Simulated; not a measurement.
# Hf2B2Se2, r2SCAN: a self-consistent calculation at fixed positions

Program: an electronic-structure code (development build), plane waves with its own PAW datasets. The cell is a known structure type with other elements put in, at an estimated volume. It was generated, and needn't be a real material.

## Input

Lengths are in Å, energies in eV and positions fractional. Keys for the starting density, mixing and convergence are left out.

```yaml
crystal:
  lattice:
    - [3.465159, 0.0, 0.0]
    - [0.0, 3.465159, 0.0]
    - [0.0, 0.0, 7.942181]
  atoms:
    - { symbol: Hf, position: [0.0, 0.5, 0.259] }
    - { symbol: Hf, position: [0.5, 0.0, 0.741] }
    - { symbol: B, position: [0.0, 0.0, 0.0] }
    - { symbol: B, position: [0.5, 0.5, 0.0] }
    - { symbol: Se, position: [0.0, 0.5, 0.615] }
    - { symbol: Se, position: [0.5, 0.0, 0.385] }
kpoints:
  mp_grid: { grid: [5, 5, 3], shift: [0.0, 0.0, 0.0] }
magnetization:
  spin_polarized: false
scf:
  occupations: { method: fermi_dirac }
  lower_state_search: "off"
hamiltonian:
  pseudopotentials: { kind: paw }
  xc: r2scan
basis:
  ecutwfc: 500
```

## Result

- Free energy: -42737.6476 eV per cell, -7122.9413 eV per atom (its zero depends on the PAW datasets)
- Energy extrapolated to zero smearing: -42737.6240 eV per cell
- Valence electrons: 90
- k-points at the start of the run: 12
- Spin: not polarised

Electrons near each atom are the smooth valence density's integral over a sphere (radii in Å: Hf 1.40, B 1.15, Se 1.40). The spheres may overlap, only waves up to 11 Å⁻¹ are summed, and the values aren't ionic charges.

| Atom | Electrons |
|---|---|
| Hf 1 | 24.06 |
| Hf 2 | 24.06 |
| B 3 | 2.35 |
| B 4 | 2.35 |
| Se 5 | 15.47 |
| Se 6 | 15.47 |

Long-wave Fourier components of the smooth valence density, as its integral over the cell times exp(-iG·r), in electrons:

| h k l | d, Å | Re | Im |
|---|---|---|---|
| 0 0 1 | 7.942 | -19.8 | 0.00 |
| 0 0 2 | 3.971 | -33.3 | 0.00 |
| 0 1 1 | 3.176 | 0.00 | 21.0 |
| 0 1 -1 | 3.176 | 0.00 | -21.0 |
| 1 0 1 | 3.176 | 0.00 | -21.0 |
| 1 0 -1 | 3.176 | 0.00 | 21.0 |
| 0 0 3 | 2.647 | 18.4 | 0.00 |
| 0 1 2 | 2.611 | 0.00 | 16.1 |
| 0 1 -2 | 2.611 | 0.00 | -16.1 |
| 1 0 2 | 2.611 | 0.00 | -16.1 |
| 1 0 -2 | 2.611 | 0.00 | 16.1 |
| 1 1 0 | 2.450 | -46.9 | 0.00 |
| 1 -1 0 | 2.450 | -46.9 | 0.00 |
| 1 1 1 | 2.341 | 16.8 | 0.00 |

This state isn't known to be the ground state.
